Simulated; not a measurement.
# Ba2O5Cl2Sb2, r2SCAN: a self-consistent calculation at fixed positions

Program: an electronic-structure code (development build), plane waves with its own PAW datasets. The cell is a crystal's, with a point defect. It was generated, and needn't be a real material.

## Input

Lengths are in Å, energies in eV and positions fractional. Keys for the starting density, mixing and convergence are left out.

```yaml
crystal:
  lattice:
    - [6.027477, -0.015621, 0.022784]
    - [3.030821, -6.446382, 0.018924]
    - [-0.021479, 0.006492, -5.558268]
  atoms:
    - { symbol: Ba, position: [0.836384, 0.281199, 0.72277] }
    - { symbol: Ba, position: [0.089734, 0.782875, 0.277095] }
    - { symbol: O, position: [0.291916, 0.996688, 0.978376] }
    - { symbol: O, position: [0.691561, 0.964982, 0.522974] }
    - { symbol: O, position: [0.734213, 0.017845, 0.990179] }
    - { symbol: O, position: [0.258626, 0.016387, 0.514852] }
    - { symbol: Cl, position: [0.188859, 0.517273, 0.735731] }
    - { symbol: Cl, position: [0.779877, 0.445694, 0.232804] }
    - { symbol: Sb, position: [0.571512, 0.876245, 0.710076] }
    - { symbol: Sb, position: [0.442048, 0.118104, 0.259197] }
    - { symbol: O, position: [0.391068, 0.225217, 0.680367] }
kpoints:
  mp_grid: { grid: [4, 3, 3], shift: [0.0, 0.5, 0.5] }
magnetization:
  spin_polarized: false
scf:
  occupations: { method: fermi_dirac }
  lower_state_search: "off"
hamiltonian:
  pseudopotentials: { kind: paw }
  xc: r2scan
basis:
  ecutwfc: 500
```

## Result

- Free energy: -29938.3212 eV per cell, -2721.6656 eV per atom (its zero depends on the PAW datasets)
- Energy extrapolated to zero smearing: -29938.2865 eV per cell
- Valence electrons: 94
- k-points at the start of the run: 19
- Spin: not polarised

Electrons near each atom are the smooth valence density's integral over a sphere (radii in Å: Ba 1.40, O 0.95, Cl 1.28, Sb 1.40). The spheres may overlap, only waves up to 11 Å⁻¹ are summed, and the values aren't ionic charges.

| Atom | Electrons |
|---|---|
| Ba 1 | 7.36 |
| Ba 2 | 7.37 |
| O 3 | 5.66 |
| O 4 | 6.24 |
| O 5 | 5.66 |
| O 6 | 5.77 |
| Cl 7 | 6.20 |
| Cl 8 | 6.25 |
| Sb 9 | 14.65 |
| Sb 10 | 13.18 |
| O 11 | 5.56 |

Long-wave Fourier components of the smooth valence density, as its integral over the cell times exp(-iG·r), in electrons:

| h k l | d, Å | Re | Im |
|---|---|---|---|
| 0 1 0 | 6.439 | 30.6 | -6.61 |
| 0 0 1 | 5.558 | -8.10 | 7.01 |
| 1 1 0 | 5.470 | -23.1 | 3.41 |
| 1 0 0 | 5.448 | -18.6 | -0.09 |
| 0 1 -1 | 4.212 | -0.44 | -0.82 |
| 0 1 1 | 4.202 | -4.51 | -0.37 |
| 1 1 -1 | 3.914 | 3.65 | 5.02 |
| 1 0 -1 | 3.902 | 6.88 | 5.93 |
| 1 1 1 | 3.883 | 8.36 | -6.40 |
| 1 0 1 | 3.879 | 0.27 | -2.59 |
| 1 2 0 | 3.505 | -18.2 | 3.56 |
| 1 -1 0 | 3.488 | -17.6 | -6.42 |
| 0 2 0 | 3.219 | 14.0 | 3.40 |
| 2 1 0 | 3.014 | 19.3 | 1.39 |

This state isn't known to be the ground state.
